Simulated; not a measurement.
# Eu4H8, r2SCAN +U: a self-consistent calculation at fixed positions

Program: an electronic-structure code (development build), plane waves with its own PAW datasets. The cell is disordered. It was generated, and needn't be a real material.

## Input

Lengths are in Å, energies in eV and positions fractional. Keys for the starting density, mixing and convergence are left out.

```yaml
crystal:
  lattice:
    - [5.399932, 0.085233, 0.349048]
    - [-0.306603, 5.935308, -0.728496]
    - [0.716197, 0.020665, 5.854432]
  atoms:
    - { symbol: Eu, position: [0.875539, 0.580239, 0.212515] }
    - { symbol: Eu, position: [0.2183, 0.080094, 0.098545] }
    - { symbol: Eu, position: [0.772565, 0.871756, 0.76116] }
    - { symbol: Eu, position: [0.150499, 0.388177, 0.644873] }
    - { symbol: H, position: [0.502095, 0.187244, 0.745661] }
    - { symbol: H, position: [0.822808, 0.205941, 0.023293] }
    - { symbol: H, position: [0.632625, 0.375149, 0.685494] }
    - { symbol: H, position: [0.515505, 0.786068, 0.439699] }
    - { symbol: H, position: [0.485465, 0.107775, 0.524152] }
    - { symbol: H, position: [0.493536, 0.528875, 0.839904] }
    - { symbol: H, position: [0.445911, 0.495796, 0.156095] }
    - { symbol: H, position: [0.130339, 0.895209, 0.448959] }
kpoints:
  mp_grid: { grid: [4, 3, 3], shift: [0.0, 0.5, 0.5] }
magnetization:
  spin_polarized: false
scf:
  occupations: { method: fermi_dirac }
hamiltonian:
  pseudopotentials: { kind: paw }
  xc: r2scan
  hubbard:
    projectors: all-electron-ortho-atomic
    sites: [{ species: Eu, l: f, u_eff: 6.6 }]
basis:
  ecutwfc: 500
```

## Result

- Free energy: -35211.1092 eV per cell, -2934.2591 eV per atom (its zero depends on the PAW datasets)
- Energy extrapolated to zero smearing: -35210.9968 eV per cell
- Valence electrons: 76
- k-points at the start of the run: 19
- Spin: not polarised

Electrons near each atom are the smooth valence density's integral over a sphere (radii in Å: Eu 1.40, H 0.66). The spheres may overlap, only waves up to 11 Å⁻¹ are summed, and the values aren't ionic charges.

| Atom | Electrons |
|---|---|
| Eu 1 | 14.58 |
| Eu 2 | 14.57 |
| Eu 3 | 14.59 |
| Eu 4 | 14.57 |
| H 5 | 0.61 |
| H 6 | 0.62 |
| H 7 | 0.55 |
| H 8 | 0.57 |
| H 9 | 0.54 |
| H 10 | 0.56 |
| H 11 | 0.57 |
| H 12 | 0.60 |

Eigenvalues of the Hubbard occupation matrices (for one spin):

- Eu 1 4f: 0.00 0.01 0.01 0.01 1.00 1.00 1.00
- Eu 2 4f: 0.00 0.01 0.01 0.02 1.00 1.00 1.00
- Eu 3 4f: 0.00 0.01 0.01 0.01 1.00 1.00 1.00
- Eu 4 4f: 0.01 0.01 0.01 0.02 1.00 1.00 1.00

Long-wave Fourier components of the smooth valence density, as its integral over the cell times exp(-iG·r), in electrons:

| h k l | d, Å | Re | Im |
|---|---|---|---|
| 0 1 0 | 5.941 | -1.24 | -0.19 |
| 0 0 1 | 5.756 | 5.89 | 4.31 |
| 1 0 0 | 5.317 | 18.2 | -0.82 |
| 0 1 -1 | 4.401 | 9.52 | -4.20 |
| 1 0 1 | 4.315 | -2.93 | -3.77 |
| 1 -1 0 | 4.004 | 14.8 | -2.81 |
| 1 1 0 | 3.921 | -30.3 | -2.00 |
| 0 1 1 | 3.910 | 11.1 | 5.30 |
| 1 -1 1 | 3.680 | -22.6 | -5.97 |
| 1 0 -1 | 3.594 | 3.74 | 3.58 |
| 1 1 1 | 3.329 | -16.9 | -11.9 |
| 1 1 -1 | 3.159 | 20.7 | -5.95 |
| 1 -1 -1 | 2.997 | 29.5 | -18.8 |
| 0 2 0 | 2.970 | 10.9 | 2.65 |

This state isn't known to be the ground state.
